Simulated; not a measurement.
# TlK, PBE: a self-consistent calculation at fixed positions

Program: an electronic-structure code (development build), plane waves with its own PAW datasets. The system is an isolated atom, molecule or cluster in a periodic box.

## Input

Lengths are in Å, energies in eV and positions fractional. Keys for the starting density, mixing and convergence are left out.

```yaml
crystal:
  lattice:
    - [11.853254, 0.0, 0.0]
    - [0.0, 11.853254, 0.0]
    - [0.0, 0.0, 11.853254]
  atoms:
    - { symbol: Tl, position: [0.5, 0.5, 0.373738608], spin: 1.0 }
    - { symbol: K, position: [0.5, 0.5, 0.626261392], spin: 1.0 }
kpoints:
  mp_grid: { grid: [1, 1, 1], shift: [0.0, 0.0, 0.0] }
magnetization:
  spin_polarized: true
scf:
  occupations: { method: fermi_dirac, width: 0.0331 }
hamiltonian:
  pseudopotentials: { kind: paw }
  xc: pbe
basis:
  ecutwfc: 420
```

## Result

- Free energy: -12979.4059 eV per cell, -6489.7029 eV per atom (its zero depends on the PAW datasets)
- Energy extrapolated to zero smearing: -12979.3829 eV per cell
- Valence electrons: 22
- k-points at the start of the run: 1
- Spin: collinear
- Total spin moment of the cell: about 2.0 μB

Electrons near each atom are the smooth valence density's integral over a sphere (radii in Å: Tl 1.40, K 1.40). The spheres may overlap, only waves up to 11 Å⁻¹ are summed, and the values aren't ionic charges. The spin moments are the program's own, from other spheres that don't overlap.

| Atom | Electrons | Spin moment, μB |
|---|---|---|
| Tl 1 | 11.21 | 0.29 |
| K 2 | 7.83 | 0.08 |

Long-wave Fourier components of the smooth valence density, as its integral over the cell times exp(-iG·r), in electrons:

| h k l | d, Å | Re | Im |
|---|---|---|---|
| 0 0 1 | 11.853 | -14.8 | -3.12 |
| 0 1 0 | 11.853 | -20.9 | 0.00 |
| 1 0 0 | 11.853 | -20.9 | 0.00 |
| 0 1 1 | 8.382 | 14.0 | 2.91 |
| 0 1 -1 | 8.382 | 14.0 | -2.91 |
| 1 0 1 | 8.382 | 14.0 | 2.91 |
| 1 0 -1 | 8.382 | 14.0 | -2.91 |
| 1 1 0 | 8.382 | 19.9 | 0.00 |
| 1 -1 0 | 8.382 | 19.9 | 0.00 |
| 1 1 1 | 6.843 | -13.4 | -2.72 |
| 1 1 -1 | 6.843 | -13.4 | 2.72 |
| 1 -1 1 | 6.843 | -13.4 | -2.72 |
| 1 -1 -1 | 6.843 | -13.4 | 2.72 |
| 0 0 2 | 5.927 | -0.07 | 3.54 |

This state isn't known to be the ground state.
